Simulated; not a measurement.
# In4Ca4Au4, r2SCAN: a self-consistent calculation at fixed positions

Program: an electronic-structure code (development build), plane waves with its own PAW datasets. The cell is disordered. It was generated, and needn't be a real material.

## Input

Lengths are in Å, energies in eV and positions fractional. Keys for the starting density, mixing and convergence are left out.

```yaml
crystal:
  lattice:
    - [6.601065, 1.22833, 1.448593]
    - [0.000198, 7.701005, 0.957222]
    - [0.792695, -0.314235, 6.081789]
  atoms:
    - { symbol: In, position: [0.504897, 0.242443, 0.617801] }
    - { symbol: In, position: [0.904747, 0.493696, 0.743364] }
    - { symbol: In, position: [0.264648, 0.59602, 0.971096] }
    - { symbol: In, position: [0.254321, 0.447572, 0.404292] }
    - { symbol: Ca, position: [0.581939, 0.630622, 0.494934] }
    - { symbol: Ca, position: [0.001411, 0.807699, 0.445413] }
    - { symbol: Ca, position: [0.246559, 0.962858, 0.776553] }
    - { symbol: Ca, position: [0.731898, 0.041166, 0.161409] }
    - { symbol: Au, position: [0.610829, 0.41821, 0.09287] }
    - { symbol: Au, position: [0.615546, 0.790001, 0.910784] }
    - { symbol: Au, position: [0.883927, 0.155751, 0.664276] }
    - { symbol: Au, position: [0.967784, 0.385083, 0.210049] }
kpoints:
  mp_grid: { grid: [3, 3, 3], shift: [0.0, 0.5, 0.5] }
magnetization:
  spin_polarized: false
scf:
  occupations: { method: fermi_dirac }
  lower_state_search: "off"
hamiltonian:
  pseudopotentials: { kind: paw }
  xc: r2scan
basis:
  ecutwfc: 500
```

## Result

- Free energy: -82389.1720 eV per cell, -6865.7643 eV per atom (its zero depends on the PAW datasets)
- Energy extrapolated to zero smearing: -82389.0831 eV per cell
- Valence electrons: 168
- k-points at the start of the run: 14
- Spin: not polarised

Electrons near each atom are the smooth valence density's integral over a sphere (radii in Å: In 1.40, Ca 1.40, Au 1.40). The spheres may overlap, only waves up to 11 Å⁻¹ are summed, and the values aren't ionic charges.

| Atom | Electrons |
|---|---|
| In 1 | 11.56 |
| In 2 | 11.72 |
| In 3 | 11.57 |
| In 4 | 11.81 |
| Ca 5 | 8.53 |
| Ca 6 | 8.50 |
| Ca 7 | 8.49 |
| Ca 8 | 8.44 |
| Au 9 | 18.08 |
| Au 10 | 17.89 |
| Au 11 | 17.94 |
| Au 12 | 17.86 |

Long-wave Fourier components of the smooth valence density, as its integral over the cell times exp(-iG·r), in electrons:

| h k l | d, Å | Re | Im |
|---|---|---|---|
| 0 1 0 | 7.598 | -32.0 | -12.6 |
| 1 0 0 | 6.379 | 0.55 | 25.1 |
| 0 0 1 | 5.810 | 6.50 | 10.2 |
| 1 1 0 | 5.423 | 11.2 | -6.33 |
| 1 0 1 | 5.191 | -19.0 | 5.40 |
| 1 1 1 | 4.649 | 10.7 | -13.5 |
| 0 1 1 | 4.629 | -15.4 | 36.1 |
| 0 1 -1 | 4.602 | -0.31 | -9.05 |
| 1 -1 0 | 4.482 | -8.30 | 19.9 |
| 1 -1 1 | 3.997 | -4.07 | 8.05 |
| 0 2 0 | 3.799 | 8.07 | 13.8 |
| 1 0 -1 | 3.746 | -12.8 | 12.3 |
| 1 2 0 | 3.579 | 11.6 | -9.94 |
| 1 1 -1 | 3.514 | -12.8 | -14.0 |

This state isn't known to be the ground state.
